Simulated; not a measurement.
# Au2Bi2As2O10, RPBE: a self-consistent calculation at fixed positions

Program: an electronic-structure code (development build), plane waves with its own PAW datasets. The cell is a known structure type with other elements put in, then strained and with its atoms displaced. It was generated, and needn't be a real material.

## Input

Lengths are in Å, energies in eV and positions fractional. Keys for the starting density, mixing and convergence are left out.

```yaml
crystal:
  lattice:
    - [6.866373, 0.123515, -0.098415]
    - [-2.404211, 6.502825, -0.028349]
    - [-0.610708, -2.001927, 5.046999]
  atoms:
    - { symbol: Au, position: [0.368387, 0.745158, 0.834918] }
    - { symbol: Au, position: [0.642646, 0.248269, 0.161598] }
    - { symbol: Bi, position: [0.224506, 0.968837, 0.401046] }
    - { symbol: Bi, position: [0.764229, 0.04992, 0.591229] }
    - { symbol: As, position: [0.187389, 0.399505, 0.165194] }
    - { symbol: As, position: [0.821026, 0.59776, 0.822305] }
    - { symbol: O, position: [0.500839, 0.051422, 0.776975] }
    - { symbol: O, position: [0.493748, 0.943392, 0.224459] }
    - { symbol: O, position: [0.219847, 0.627914, 0.409336] }
    - { symbol: O, position: [0.777312, 0.371127, 0.584304] }
    - { symbol: O, position: [0.242832, 0.420962, 0.852763] }
    - { symbol: O, position: [0.769398, 0.578846, 0.123638] }
    - { symbol: O, position: [0.914412, 0.207389, 0.103442] }
    - { symbol: O, position: [0.074474, 0.779487, 0.894539] }
    - { symbol: O, position: [0.339627, 0.280538, 0.256634] }
    - { symbol: O, position: [0.638952, 0.730611, 0.733046] }
kpoints:
  mp_grid: { grid: [3, 3, 4], shift: [0.0, 0.0, 0.5] }
magnetization:
  spin_polarized: false
scf:
  occupations: { method: cold, width: 0.0196 }
  lower_state_search: "off"
hamiltonian:
  pseudopotentials: { kind: paw }
  xc: rpbe
basis:
  ecutwfc: 420
```

## Result

- Free energy: -66550.8352 eV per cell, -4159.4272 eV per atom (its zero depends on the PAW datasets)
- Energy extrapolated to zero smearing: -66550.8347 eV per cell
- Valence electrons: 158
- k-points at the start of the run: 18
- Spin: not polarised

Electrons near each atom are the smooth valence density's integral over a sphere (radii in Å: Au 1.40, Bi 1.40, As 1.40, O 0.95). The spheres may overlap, only waves up to 11 Å⁻¹ are summed, and the values aren't ionic charges.

| Atom | Electrons |
|---|---|
| Au 1 | 18.14 |
| Au 2 | 18.13 |
| Bi 3 | 12.59 |
| Bi 4 | 12.70 |
| As 5 | 16.36 |
| As 6 | 16.46 |
| O 7 | 5.70 |
| O 8 | 5.70 |
| O 9 | 5.84 |
| O 10 | 5.94 |
| O 11 | 5.61 |
| O 12 | 5.66 |
| O 13 | 5.71 |
| O 14 | 5.78 |
| O 15 | 5.82 |
| O 16 | 5.67 |

Long-wave Fourier components of the smooth valence density, as its integral over the cell times exp(-iG·r), in electrons:

| h k l | d, Å | Re | Im |
|---|---|---|---|
| 1 0 0 | 6.261 | -13.0 | 0.29 |
| 0 1 0 | 6.064 | -4.28 | -1.27 |
| 1 -1 0 | 5.589 | -30.7 | 1.71 |
| 0 0 1 | 5.018 | 16.8 | 0.49 |
| 0 1 -1 | 4.869 | 17.9 | 2.09 |
| 1 0 -1 | 4.533 | 12.2 | 1.11 |
| 1 -1 1 | 3.967 | -8.05 | -0.40 |
| 1 1 -1 | 3.731 | -20.2 | 1.50 |
| 1 1 0 | 3.691 | -0.63 | 0.17 |
| 1 -1 -1 | 3.538 | 5.14 | 0.88 |
| 1 0 1 | 3.497 | -14.9 | -1.26 |
| 2 -1 0 | 3.374 | 35.0 | -7.82 |
| 0 1 1 | 3.304 | -53.1 | -1.22 |
| 1 -2 0 | 3.281 | -17.0 | -0.24 |

This state isn't known to be the ground state.
